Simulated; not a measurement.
# Se4Al2CdMg3Ga3H3, a composed functional: a self-consistent calculation at fixed positions

Program: an electronic-structure code (development build), plane waves with its own PAW datasets. The cell is a stack of two films. It was generated, and needn't be a real material.

## Input

Lengths are in Å, energies in eV and positions fractional. Keys for the starting density, mixing and convergence are left out.

```yaml
crystal:
  lattice:
    - [6.463953, -0.074815, 0.15275]
    - [2.85025, -5.466758, 0.041111]
    - [0.228329, 0.045274, 9.657901]
  atoms:
    - { symbol: Se, position: [0.182586, 0.391827, 0.057497] }
    - { symbol: Se, position: [0.832515, 0.063129, 0.167543] }
    - { symbol: Se, position: [0.442383, 0.724668, 0.302596] }
    - { symbol: Se, position: [0.107657, 0.366559, 0.454237] }
    - { symbol: Al, position: [0.143014, 0.142478, 0.24354] }
    - { symbol: Al, position: [0.544192, 0.426945, 0.109306] }
    - { symbol: Cd, position: [0.751054, 0.829968, 0.385481] }
    - { symbol: Mg, position: [0.026268, 0.075032, 0.63834] }
    - { symbol: Mg, position: [0.283995, 0.560122, 0.646738] }
    - { symbol: Mg, position: [0.52305, 0.835593, 0.636855] }
    - { symbol: Ga, position: [0.254394, 0.842484, 0.860749] }
    - { symbol: Ga, position: [0.582201, 0.167752, 0.628189] }
    - { symbol: Ga, position: [0.930149, 0.463407, 0.648149] }
    - { symbol: H, position: [0.66886, 0.387267, 0.852609] }
    - { symbol: H, position: [0.281116, 0.208985, 0.834962] }
    - { symbol: H, position: [0.820232, 0.85915, 0.864739] }
kpoints:
  mp_grid: { grid: [3, 4, 2], shift: [0.5, 0.5, 0.0] }
magnetization:
  spin_polarized: false
scf:
  occupations: { method: fermi_dirac, width: 0.0509 }
  lower_state_search: "off"
hamiltonian:
  pseudopotentials: { kind: paw }
  xc: { exchange: r2scan, correlation: pbe }
basis:
  ecutwfc: 500
```

## Result

- Free energy: -48448.8077 eV per cell, -3028.0505 eV per atom (its zero depends on the PAW datasets)
- Energy extrapolated to zero smearing: -48448.7892 eV per cell
- Valence electrons: 162
- k-points at the start of the run: 12
- Spin: not polarised

Electrons near each atom are the smooth valence density's integral over a sphere (radii in Å: Se 1.40, Al 1.40, Cd 1.40, Mg 1.40, Ga 1.40, H 0.66). The spheres may overlap, only waves up to 11 Å⁻¹ are summed, and the values aren't ionic charges.

| Atom | Electrons |
|---|---|
| Se 1 | 15.04 |
| Se 2 | 15.24 |
| Se 3 | 15.17 |
| Se 4 | 15.49 |
| Al 5 | 2.14 |
| Al 6 | 2.03 |
| Cd 7 | 18.74 |
| Mg 8 | 9.24 |
| Mg 9 | 9.17 |
| Mg 10 | 9.22 |
| Ga 11 | 11.73 |
| Ga 12 | 12.08 |
| Ga 13 | 12.54 |
| H 14 | 0.50 |
| H 15 | 0.48 |
| H 16 | 0.48 |

Long-wave Fourier components of the smooth valence density, as its integral over the cell times exp(-iG·r), in electrons:

| h k l | d, Å | Re | Im |
|---|---|---|---|
| 0 0 1 | 9.649 | -34.4 | -1.29 |
| 1 0 0 | 5.692 | 8.15 | -6.58 |
| 0 1 0 | 5.433 | 3.31 | 5.20 |
| 1 1 0 | 5.409 | -15.9 | 1.31 |
| 1 0 1 | 5.005 | 19.1 | -16.2 |
| 0 0 2 | 4.825 | -6.30 | -23.0 |
| 1 0 -1 | 4.806 | -12.8 | -16.8 |
| 1 1 1 | 4.788 | 30.6 | 11.7 |
| 0 1 -1 | 4.755 | -5.57 | -2.11 |
| 0 1 1 | 4.714 | 10.2 | -12.4 |
| 1 1 -1 | 4.651 | 16.4 | -0.14 |
| 1 0 2 | 3.768 | 19.8 | -19.9 |
| 1 1 2 | 3.663 | -14.5 | 3.48 |
| 0 1 -2 | 3.626 | 21.8 | -24.2 |

This state isn't known to be the ground state.
